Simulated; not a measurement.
# N6C3Li6Si4Sr2Pd4, r2SCAN: a self-consistent calculation at fixed positions

Program: an electronic-structure code (development build), plane waves with its own PAW datasets. The cell is a stack of two films. It was generated, and needn't be a real material.

## Input

Lengths are in Å, energies in eV and positions fractional. Keys for the starting density, mixing and convergence are left out.

```yaml
crystal:
  lattice:
    - [5.409323, -0.024674, 0.034756]
    - [1.483478, -3.778675, 0.01378]
    - [0.118533, -0.021707, 18.672019]
  atoms:
    - { symbol: "N", position: [0.501728, 0.859196, 0.101885] }
    - { symbol: "N", position: [0.808829, 0.707761, 0.259012] }
    - { symbol: "N", position: [0.117386, 0.552308, 0.416959] }
    - { symbol: "N", position: [0.988193, 0.623866, 0.056257] }
    - { symbol: "N", position: [0.291234, 0.470318, 0.212213] }
    - { symbol: "N", position: [0.599355, 0.313599, 0.371641] }
    - { symbol: C, position: [0.74877, 0.737362, 0.079514] }
    - { symbol: C, position: [0.047086, 0.59351, 0.23536] }
    - { symbol: C, position: [0.352847, 0.438854, 0.394655] }
    - { symbol: Li, position: [0.164416, 0.033204, 0.039281] }
    - { symbol: Li, position: [0.469533, 0.878714, 0.197855] }
    - { symbol: Li, position: [0.781254, 0.716913, 0.355062] }
    - { symbol: Li, position: [0.320151, 0.447233, 0.118511] }
    - { symbol: Li, position: [0.628715, 0.300843, 0.276965] }
    - { symbol: Li, position: [0.936842, 0.147366, 0.432691] }
    - { symbol: Si, position: [0.744473, 0.635688, 0.612084] }
    - { symbol: Si, position: [0.065244, 0.479464, 0.857216] }
    - { symbol: Si, position: [0.323027, 0.848325, 0.672978] }
    - { symbol: Si, position: [0.644662, 0.692903, 0.918556] }
    - { symbol: Sr, position: [0.370445, 0.329852, 0.520409] }
    - { symbol: Sr, position: [0.687657, 0.170127, 0.764905] }
    - { symbol: Pd, position: [0.109025, 0.453872, 0.703962] }
    - { symbol: Pd, position: [0.430165, 0.296923, 0.948423] }
    - { symbol: Pd, position: [0.95189, 0.034298, 0.580062] }
    - { symbol: Pd, position: [0.268629, 0.875243, 0.825875] }
kpoints:
  mp_grid: { grid: [4, 5, 1], shift: [0.0, 0.0, 0.5] }
magnetization:
  spin_polarized: false
scf:
  occupations: { method: fermi_dirac }
  lower_state_search: "off"
hamiltonian:
  pseudopotentials: { kind: paw }
  xc: r2scan
basis:
  ecutwfc: 500
```

## Result

- Free energy: -41916.1162 eV per cell, -1676.6446 eV per atom (its zero depends on the PAW datasets)
- Energy extrapolated to zero smearing: -41916.0280 eV per cell
- Valence electrons: 168
- k-points at the start of the run: 11
- Spin: not polarised

Electrons near each atom are the smooth valence density's integral over a sphere (radii in Å: N 1.02, C 1.06, Li 1.40, Si 1.40, Sr 1.40, Pd 1.40). The spheres may overlap, only waves up to 11 Å⁻¹ are summed, and the values aren't ionic charges.

| Atom | Electrons |
|---|---|
| N 1 | 5.24 |
| N 2 | 5.31 |
| N 3 | 5.32 |
| N 4 | 5.20 |
| N 5 | 5.25 |
| N 6 | 5.23 |
| C 7 | 4.81 |
| C 8 | 4.85 |
| C 9 | 4.98 |
| Li 10 | 2.82 |
| Li 11 | 3.51 |
| Li 12 | 3.50 |
| Li 13 | 3.63 |
| Li 14 | 3.51 |
| Li 15 | 2.89 |
| Si 16 | 3.56 |
| Si 17 | 3.56 |
| Si 18 | 3.56 |
| Si 19 | 3.42 |
| Sr 20 | 8.19 |
| Sr 21 | 8.10 |
| Pd 22 | 17.51 |
| Pd 23 | 17.38 |
| Pd 24 | 17.53 |
| Pd 25 | 17.50 |

Long-wave Fourier components of the smooth valence density, as its integral over the cell times exp(-iG·r), in electrons:

| h k l | d, Å | Re | Im |
|---|---|---|---|
| 0 0 1 | 18.671 | 0.20 | 28.3 |
| 0 0 2 | 9.335 | -5.46 | -1.01 |
| 0 0 3 | 6.224 | 0.21 | 4.00 |
| 1 0 0 | 5.026 | 2.77 | -24.0 |
| 1 0 1 | 4.867 | -7.54 | 1.68 |
| 1 0 -1 | 4.840 | -43.1 | -21.8 |
| 0 0 4 | 4.668 | 0.12 | -4.39 |
| 1 0 2 | 4.446 | -0.94 | -19.7 |
| 1 0 -2 | 4.405 | -15.9 | 25.2 |
| 1 0 3 | 3.931 | 1.16 | 9.30 |
| 1 0 -3 | 3.889 | 11.8 | 17.2 |
| 0 1 0 | 3.772 | -10.5 | -7.69 |
| 1 1 0 | 3.756 | -3.95 | 27.7 |
| 0 0 5 | 3.734 | 8.71 | 6.22 |

This state isn't known to be the ground state.
